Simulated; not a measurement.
# PbTiF3, HSE06: a self-consistent calculation at fixed positions

Program: an electronic-structure code (development build), plane waves with its own PAW datasets. The cell is a known structure type with other elements put in, at an estimated volume. It was generated, and needn't be a real material.

## Input

Lengths are in Å, energies in eV and positions fractional. Keys for the starting density, mixing and convergence are left out.

```yaml
crystal:
  lattice:
    - [4.11098836, 0.0, 0.0]
    - [0.0, 4.11098836, 0.0]
    - [0.0, 0.0, 4.17946527]
  atoms:
    - { symbol: Pb, position: [0.0, 0.0, 0.0], spin: 0.0 }
    - { symbol: Ti, position: [0.5, 0.5, 0.523], spin: 1.0 }
    - { symbol: F, position: [0.5, 0.5, 0.061], spin: 0.0 }
    - { symbol: F, position: [0.5, 0.0, 0.563], spin: 0.0 }
    - { symbol: F, position: [0.0, 0.5, 0.563], spin: 0.0 }
kpoints:
  mp_grid: { grid: [3, 3, 3], shift: [0, 0, 0] }
magnetization:
  spin_polarized: true
scf:
  occupations: { method: fermi_dirac }
hamiltonian:
  pseudopotentials: { kind: paw }
  xc: hse06
basis:
  ecutwfc: 420
```

## Result

The hybrid ran on the mesh above. Its free energy and density were then corrected to a 5×5×4 mesh, by adding the change that a PBE run showed between the two meshes.

- Free energy: -16835.6888 eV per cell, -3367.1378 eV per atom (its zero depends on the PAW datasets)
- Valence electrons: 47
- Spin: collinear
- Total spin moment of the cell: about 1.4 μB

Electrons near each atom are the smooth valence density's integral over a sphere (radii in Å: Pb 1.40, Ti 1.40, F 0.96). The spheres may overlap, only waves up to 11 Å⁻¹ are summed, and the values aren't ionic charges. The spin moments are the program's own, from other spheres that don't overlap.

| Atom | Electrons | Spin moment, μB |
|---|---|---|
| Pb 1 | 11.82 | -0.11 |
| Ti 2 | 11.33 | 1.21 |
| F 3 | 6.78 | 0.01 |
| F 4 | 6.78 | 0.02 |
| F 5 | 6.78 | 0.02 |

Long-wave Fourier components of the smooth valence density, as its integral over the cell times exp(-iG·r), in electrons:

| h k l | d, Å | Re | Im |
|---|---|---|---|
| 0 0 1 | 4.179 | -4.86 | 3.72 |
| 0 1 0 | 4.111 | -5.45 | 0.00 |
| 1 0 0 | 4.111 | -5.45 | 0.00 |
| 0 1 1 | 2.931 | 9.44 | 0.98 |
| 0 1 -1 | 2.931 | 9.36 | -1.00 |
| 1 0 1 | 2.931 | 9.36 | 1.00 |
| 1 0 -1 | 2.931 | 9.44 | -0.98 |
| 1 1 0 | 2.907 | 8.89 | 0.00 |
| 1 -1 0 | 2.907 | 9.04 | 0.00 |
| 1 1 1 | 2.386 | 12.9 | -4.58 |
| 1 1 -1 | 2.386 | 12.9 | 4.58 |
| 1 -1 1 | 2.386 | 12.8 | -4.57 |
| 1 -1 -1 | 2.386 | 12.7 | 4.56 |
| 0 0 2 | 2.090 | 18.7 | -10.4 |

This state isn't known to be the ground state. A hybrid can settle in a wrong state on a partly filled d or f shell, so these values are doubtful.
